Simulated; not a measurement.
# F6KTl2Mo, a composed functional: a self-consistent calculation at fixed positions

Program: an electronic-structure code (development build), plane waves with its own PAW datasets. The cell matches entry 1527541 of the Crystallography Open Database, at 0.976 times its volume per atom.

## Input

Lengths are in Å, energies in eV and positions fractional. Keys for the starting density, mixing and convergence are left out.

```yaml
crystal:
  lattice:
    - [0.0, 4.452689, 4.452689]
    - [4.452689, 0.0, 4.452689]
    - [4.452689, 4.452689, 0.0]
  atoms:
    - { symbol: F, position: [0.773, 0.227, 0.227] }
    - { symbol: F, position: [0.227, 0.773, 0.227] }
    - { symbol: F, position: [0.227, 0.773, 0.773] }
    - { symbol: F, position: [0.773, 0.227, 0.773] }
    - { symbol: F, position: [0.227, 0.227, 0.773] }
    - { symbol: F, position: [0.773, 0.773, 0.227] }
    - { symbol: K, position: [0.5, 0.5, 0.5] }
    - { symbol: Tl, position: [0.25, 0.25, 0.25] }
    - { symbol: Tl, position: [0.75, 0.75, 0.75] }
    - { symbol: Mo, position: [0.0, 0.0, 0.0] }
kpoints:
  mp_grid: { grid: [4, 4, 4], shift: [0.0, 0.0, 0.0] }
magnetization:
  spin_polarized: false
scf:
  occupations: { method: fermi_dirac }
  lower_state_search: "off"
hamiltonian:
  pseudopotentials: { kind: paw }
  xc: { exchange: { rpbe: 0.72, pbe: 0.28 }, correlation: pbe }
basis:
  ecutwfc: 420
```

## Result

- Free energy: -34274.7772 eV per cell, -3427.4777 eV per atom (its zero depends on the PAW datasets)
- Energy extrapolated to zero smearing: -34274.5695 eV per cell
- Valence electrons: 91
- k-points at the start of the run: 8
- Spin: not polarised

Electrons near each atom are the smooth valence density's integral over a sphere (radii in Å: F 0.96, K 1.40, Tl 1.40, Mo 1.40). The spheres may overlap, only waves up to 11 Å⁻¹ are summed, and the values aren't ionic charges.

| Atom | Electrons |
|---|---|
| F 1 | 6.72 |
| F 2 | 6.72 |
| F 3 | 6.72 |
| F 4 | 6.72 |
| F 5 | 6.72 |
| F 6 | 6.72 |
| K 7 | 7.99 |
| Tl 8 | 11.09 |
| Tl 9 | 11.09 |
| Mo 10 | 12.98 |

Long-wave Fourier components of the smooth valence density, as its integral over the cell times exp(-iG·r), in electrons:

| h k l | d, Å | Re | Im |
|---|---|---|---|
| 0 0 1 | 5.141 | 9.49 | 0.00 |
| 0 1 0 | 5.141 | 9.49 | 0.00 |
| 1 0 0 | 5.141 | 9.49 | 0.00 |
| 1 1 1 | 5.141 | 9.49 | 0.00 |
| 0 1 1 | 4.453 | 11.4 | 0.00 |
| 1 0 1 | 4.453 | 11.4 | 0.00 |
| 1 1 0 | 4.453 | 11.4 | 0.00 |
| 1 2 1 | 3.148 | 17.5 | 0.00 |
| 2 1 1 | 3.148 | 17.5 | 0.00 |
| 0 1 -1 | 3.148 | 17.5 | 0.00 |
| 1 0 -1 | 3.148 | 17.5 | 0.00 |
| 1 1 2 | 3.148 | 17.5 | 0.00 |
| 1 -1 0 | 3.148 | 17.5 | 0.00 |
| 0 1 2 | 2.685 | 0.89 | 0.00 |

This state isn't known to be the ground state.
